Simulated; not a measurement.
# B4Pd4Ir3, PBE: a self-consistent calculation at fixed positions

Program: an electronic-structure code (development build), plane waves with its own PAW datasets. The cell is a crystal's, with a point defect. It was generated, and needn't be a real material.

## Input

Lengths are in Å, energies in eV and positions fractional. Keys for the starting density, mixing and convergence are left out.

```yaml
crystal:
  lattice:
    - [-0.092377, 4.403717, 3.367416]
    - [-0.032735, -4.27162, 3.192423]
    - [5.081825, -0.100494, -3.375639]
  atoms:
    - { symbol: B, position: [0.730945, 0.338259, 0.983703] }
    - { symbol: B, position: [0.360272, 0.744893, 0.998299] }
    - { symbol: B, position: [0.488481, 0.597132, 0.539836] }
    - { symbol: B, position: [0.047566, 0.94219, 0.455507] }
    - { symbol: Pd, position: [0.884393, 0.54895, 0.725866] }
    - { symbol: Pd, position: [0.868257, 0.135722, 0.336409] }
    - { symbol: Pd, position: [0.867676, 0.065379, 0.737801] }
    - { symbol: Pd, position: [0.314523, 0.166509, 0.26972] }
    - { symbol: Ir, position: [0.655098, 0.619725, 0.279175] }
    - { symbol: Ir, position: [0.318007, 0.379827, 0.706969] }
    - { symbol: Ir, position: [0.387141, 0.893816, 0.780555] }
kpoints:
  mp_grid: { grid: [4, 4, 4], shift: [0.0, 0.5, 0.0] }
magnetization:
  spin_polarized: false
scf:
  occupations: { method: fermi_dirac }
  lower_state_search: "off"
hamiltonian:
  pseudopotentials: { kind: paw }
  xc: pbe
basis:
  ecutwfc: 420
```

## Result

- Free energy: -64316.5976 eV per cell, -5846.9634 eV per atom (its zero depends on the PAW datasets)
- Energy extrapolated to zero smearing: -64316.5145 eV per cell
- Valence electrons: 135
- k-points at the start of the run: 32
- Spin: not polarised

Electrons near each atom are the smooth valence density's integral over a sphere (radii in Å: B 1.15, Pd 1.40, Ir 1.40). The spheres may overlap, only waves up to 11 Å⁻¹ are summed, and the values aren't ionic charges.

| Atom | Electrons |
|---|---|
| B 1 | 2.72 |
| B 2 | 3.60 |
| B 3 | 3.38 |
| B 4 | 3.86 |
| Pd 5 | 17.57 |
| Pd 6 | 18.11 |
| Pd 7 | 17.62 |
| Pd 8 | 17.57 |
| Ir 9 | 16.41 |
| Ir 10 | 16.80 |
| Ir 11 | 16.58 |

Long-wave Fourier components of the smooth valence density, as its integral over the cell times exp(-iG·r), in electrons:

| h k l | d, Å | Re | Im |
|---|---|---|---|
| 0 0 1 | 5.016 | -16.7 | 15.6 |
| 1 0 -1 | 4.784 | -13.7 | -14.6 |
| 1 0 0 | 4.634 | 0.31 | 7.90 |
| 0 1 -1 | 4.609 | 11.1 | 14.6 |
| 0 1 0 | 4.527 | 6.64 | -14.7 |
| 1 -1 0 | 4.335 | 16.1 | 5.70 |
| 1 -1 -1 | 3.300 | -4.11 | 15.0 |
| 1 1 -1 | 3.276 | 7.95 | -1.12 |
| 1 -1 1 | 3.260 | -17.5 | -25.0 |
| 1 0 -2 | 2.883 | 5.57 | -4.06 |
| 0 1 -2 | 2.830 | -6.28 | -4.59 |
| 1 1 -2 | 2.792 | 3.69 | -0.26 |
| 1 0 1 | 2.785 | -2.42 | 2.92 |
| 0 1 1 | 2.774 | -8.60 | 0.83 |

This state isn't known to be the ground state.
